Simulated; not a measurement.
# Cs4I12, r2SCAN: a self-consistent calculation at fixed positions

Program: an electronic-structure code (development build), plane waves with its own PAW datasets. The cell matches entry 2107143 of the Crystallography Open Database, at 0.982 times its volume per atom.

## Input

Lengths are in Å, energies in eV and positions fractional. Keys for the starting density, mixing and convergence are left out.

```yaml
crystal:
  lattice:
    - [6.71083469, 0.0, 0.0]
    - [0.0, 9.90372479, 0.0]
    - [0.0, 0.0, 10.93157297]
  atoms:
    - { symbol: Cs, position: [0.25, 0.46639, 0.82872] }
    - { symbol: Cs, position: [0.25, 0.03361, 0.32872] }
    - { symbol: Cs, position: [0.75, 0.53361, 0.17128] }
    - { symbol: Cs, position: [0.75, 0.96639, 0.67128] }
    - { symbol: I, position: [0.25, 0.35763, 0.16272] }
    - { symbol: I, position: [0.25, 0.14237, 0.66272] }
    - { symbol: I, position: [0.75, 0.64237, 0.83728] }
    - { symbol: I, position: [0.75, 0.85763, 0.33728] }
    - { symbol: I, position: [0.25, 0.54967, 0.37731] }
    - { symbol: I, position: [0.25, 0.95033, 0.87731] }
    - { symbol: I, position: [0.75, 0.45033, 0.62269] }
    - { symbol: I, position: [0.75, 0.04967, 0.12269] }
    - { symbol: I, position: [0.25, 0.73692, 0.57225] }
    - { symbol: I, position: [0.25, 0.76308, 0.07225] }
    - { symbol: I, position: [0.75, 0.26308, 0.42775] }
    - { symbol: I, position: [0.75, 0.23692, 0.92775] }
kpoints:
  mp_grid: { grid: [3, 2, 2], shift: [0.5, 0.0, 0.0] }
magnetization:
  spin_polarized: false
scf:
  occupations: { method: gaussian, width: 0.1068 }
  lower_state_search: "off"
hamiltonian:
  pseudopotentials: { kind: paw }
  xc: r2scan
basis:
  ecutwfc: 500
```

## Result

- Free energy: -113095.0876 eV per cell, -7068.4430 eV per atom (its zero depends on the PAW datasets)
- Energy extrapolated to zero smearing: -113095.0876 eV per cell
- Valence electrons: 240
- k-points at the start of the run: 8
- Spin: not polarised

Electrons near each atom are the smooth valence density's integral over a sphere (radii in Å: Cs 1.40, I 1.40). The spheres may overlap, only waves up to 11 Å⁻¹ are summed, and the values aren't ionic charges.

| Atom | Electrons |
|---|---|
| Cs 1 | 6.69 |
| Cs 2 | 6.69 |
| Cs 3 | 6.69 |
| Cs 4 | 6.69 |
| I 5 | 15.10 |
| I 6 | 15.10 |
| I 7 | 15.10 |
| I 8 | 15.10 |
| I 9 | 14.99 |
| I 10 | 14.99 |
| I 11 | 14.99 |
| I 12 | 14.99 |
| I 13 | 15.07 |
| I 14 | 15.07 |
| I 15 | 15.07 |
| I 16 | 15.07 |

Long-wave Fourier components of the smooth valence density, as its integral over the cell times exp(-iG·r), in electrons:

| h k l | d, Å | Re | Im |
|---|---|---|---|
| 0 1 1 | 7.340 | 12.9 | 0.00 |
| 0 1 -1 | 7.340 | 12.9 | 0.00 |
| 1 1 0 | 5.556 | 24.6 | 0.00 |
| 1 -1 0 | 5.556 | -24.6 | 0.00 |
| 0 0 2 | 5.466 | -2.86 | 0.00 |
| 1 1 1 | 4.953 | 44.0 | 0.00 |
| 1 1 -1 | 4.953 | -44.0 | 0.00 |
| 1 -1 1 | 4.953 | 44.0 | 0.00 |
| 1 -1 -1 | 4.953 | -44.0 | 0.00 |
| 0 2 0 | 4.952 | -1.02 | 0.00 |
| 0 1 2 | 4.785 | -7.85 | 0.00 |
| 0 1 -2 | 4.785 | 7.85 | 0.00 |
| 0 2 1 | 4.511 | 19.0 | 0.00 |
| 0 2 -1 | 4.511 | -19.0 | 0.00 |

This state isn't known to be the ground state.
